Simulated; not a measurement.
# CeAl2B2, r2SCAN: a self-consistent calculation at fixed positions

Program: an electronic-structure code (development build), plane waves with its own PAW datasets. The cell is a known structure type with other elements put in, then strained and with its atoms displaced. It was generated, and needn't be a real material.

## Input

Lengths are in Å, energies in eV and positions fractional. Keys for the starting density, mixing and convergence are left out.

```yaml
crystal:
  lattice:
    - [3.990335, 0.007693, 0.141838]
    - [-1.988505, 3.357285, -0.034704]
    - [0.226935, 0.066906, 6.001835]
  atoms:
    - { symbol: Ce, position: [0.030524, 0.988748, 0.00914] }
    - { symbol: Al, position: [0.330162, 0.627221, 0.653272] }
    - { symbol: Al, position: [0.712988, 0.453052, 0.330685] }
    - { symbol: B, position: [0.309307, 0.687533, 0.232878] }
    - { symbol: B, position: [0.643256, 0.332106, 0.704534] }
kpoints:
  mp_grid: { grid: [5, 5, 3], shift: [0.5, 0.5, 0.0] }
magnetization:
  spin_polarized: false
scf:
  occupations: { method: fermi_dirac }
  lower_state_search: "off"
hamiltonian:
  pseudopotentials: { kind: paw }
  xc: r2scan
basis:
  ecutwfc: 500
```

## Result

- Free energy: -7983.3083 eV per cell, -1596.6617 eV per atom (its zero depends on the PAW datasets)
- Energy extrapolated to zero smearing: -7983.2808 eV per cell
- Valence electrons: 24
- k-points at the start of the run: 38
- Spin: not polarised

Electrons near each atom are the smooth valence density's integral over a sphere (radii in Å: Ce 1.40, Al 1.40, B 1.15). The spheres may overlap, only waves up to 11 Å⁻¹ are summed, and the values aren't ionic charges.

| Atom | Electrons |
|---|---|
| Ce 1 | 9.49 |
| Al 2 | 2.23 |
| Al 3 | 2.43 |
| B 4 | 2.78 |
| B 5 | 2.73 |

Long-wave Fourier components of the smooth valence density, as its integral over the cell times exp(-iG·r), in electrons:

| h k l | d, Å | Re | Im |
|---|---|---|---|
| 0 0 1 | 5.989 | 6.66 | -0.71 |
| 1 0 0 | 3.430 | 3.12 | -1.26 |
| 1 -1 0 | 3.422 | 3.14 | -2.01 |
| 0 1 0 | 3.361 | 2.61 | 0.82 |
| 1 0 1 | 3.076 | 3.30 | -2.18 |
| 1 -1 1 | 3.040 | 5.90 | -0.51 |
| 0 0 2 | 2.994 | 1.39 | -1.73 |
| 0 1 1 | 2.958 | 7.07 | 0.46 |
| 1 -1 -1 | 2.907 | 2.81 | -0.84 |
| 0 1 -1 | 2.904 | 2.59 | 0.96 |
| 1 0 -1 | 2.886 | 6.08 | -0.56 |
| 1 0 2 | 2.344 | 3.29 | -0.20 |
| 1 -1 2 | 2.314 | 2.91 | -0.48 |
| 0 1 2 | 2.260 | 2.81 | -0.05 |

This state isn't known to be the ground state.
